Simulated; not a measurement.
# FeO3Ba, a composed functional: a self-consistent calculation at fixed positions

Program: an electronic-structure code (development build), plane waves with its own PAW datasets. The cell is strained, with displaced atoms. It was generated, and needn't be a real material.

## Input

Lengths are in Å, energies in eV and positions fractional. Keys for the starting density, mixing and convergence are left out.

```yaml
crystal:
  lattice:
    - [4.193249, 0.0008, -0.040062]
    - [0.0008, 4.22945, 0.012362]
    - [-0.040062, 0.012362, 3.953289]
  atoms:
    - { symbol: Fe, position: [0.537684, 0.521607, 0.551468], spin: 4.0 }
    - { symbol: O, position: [0.46677, 0.466539, 0.001964] }
    - { symbol: O, position: [0.042396, 0.487615, 0.532791] }
    - { symbol: O, position: [0.497315, 0.019295, 0.461996] }
    - { symbol: Ba, position: [0.943781, 0.979398, 0.036029] }
kpoints:
  mp_grid: { grid: [3, 3, 3], shift: [0, 0, 0] }
magnetization:
  spin_polarized: true
scf:
  occupations: { method: fermi_dirac }
hamiltonian:
  pseudopotentials: { kind: paw }
  xc:
    exchange: pbe
    correlation: pbe
    exx: { coeff: 0.369, omega: 0.244 }
basis:
  ecutwfc: 420
```

## Result

The hybrid ran on the mesh above. Its free energy and density were then corrected to a 4×4×5 mesh, by adding the change that a PBE run showed between the two meshes.

- Free energy: -12137.4412 eV per cell, -2427.4882 eV per atom (its zero depends on the PAW datasets)
- Valence electrons: 44
- k-points at the start of the run: 14
- Spin: collinear
- Total spin moment of the cell: about 4.0 μB

Electrons near each atom are the smooth valence density's integral over a sphere (radii in Å: Fe 1.40, O 0.95, Ba 1.40). The spheres may overlap, only waves up to 11 Å⁻¹ are summed, and the values aren't ionic charges. The spin moments are the program's own, from other spheres that don't overlap.

| Atom | Electrons | Spin moment, μB |
|---|---|---|
| Fe 1 | 15.48 | 3.76 |
| O 2 | 5.65 | 0.02 |
| O 3 | 5.60 | -0.12 |
| O 4 | 5.61 | -0.12 |
| Ba 5 | 7.39 | 0.00 |

Long-wave Fourier components of the smooth valence density, as the integral over the cell of the density times exp(-iG·r), in electrons:

| h k l | d, Å | Re | Im |
|---|---|---|---|
| 0 1 0 | 4.229 | -12.4 | 0.30 |
| 1 0 0 | 4.193 | -12.6 | 2.33 |
| 0 0 1 | 3.953 | -11.8 | 2.62 |
| 1 1 0 | 2.978 | 8.39 | 0.70 |
| 1 -1 0 | 2.977 | 9.97 | 0.54 |
| 1 0 -1 | 2.905 | 9.06 | 1.06 |
| 0 1 1 | 2.897 | 8.53 | -7.10 |
| 0 1 -1 | 2.879 | 9.32 | 4.96 |
| 1 0 1 | 2.848 | 8.18 | -3.10 |
| 1 -1 -1 | 2.399 | 3.64 | -2.14 |
| 1 1 -1 | 2.390 | 2.61 | 2.11 |
| 1 1 1 | 2.368 | 5.06 | 7.19 |
| 1 -1 1 | 2.357 | 3.56 | 3.32 |
| 0 2 0 | 2.115 | 18.9 | -1.01 |

This state isn't known to be the ground state. The atoms' spin moments are those before the correction to the finer mesh. A hybrid can settle in a wrong state on a partly filled d or f shell, so these values are doubtful.
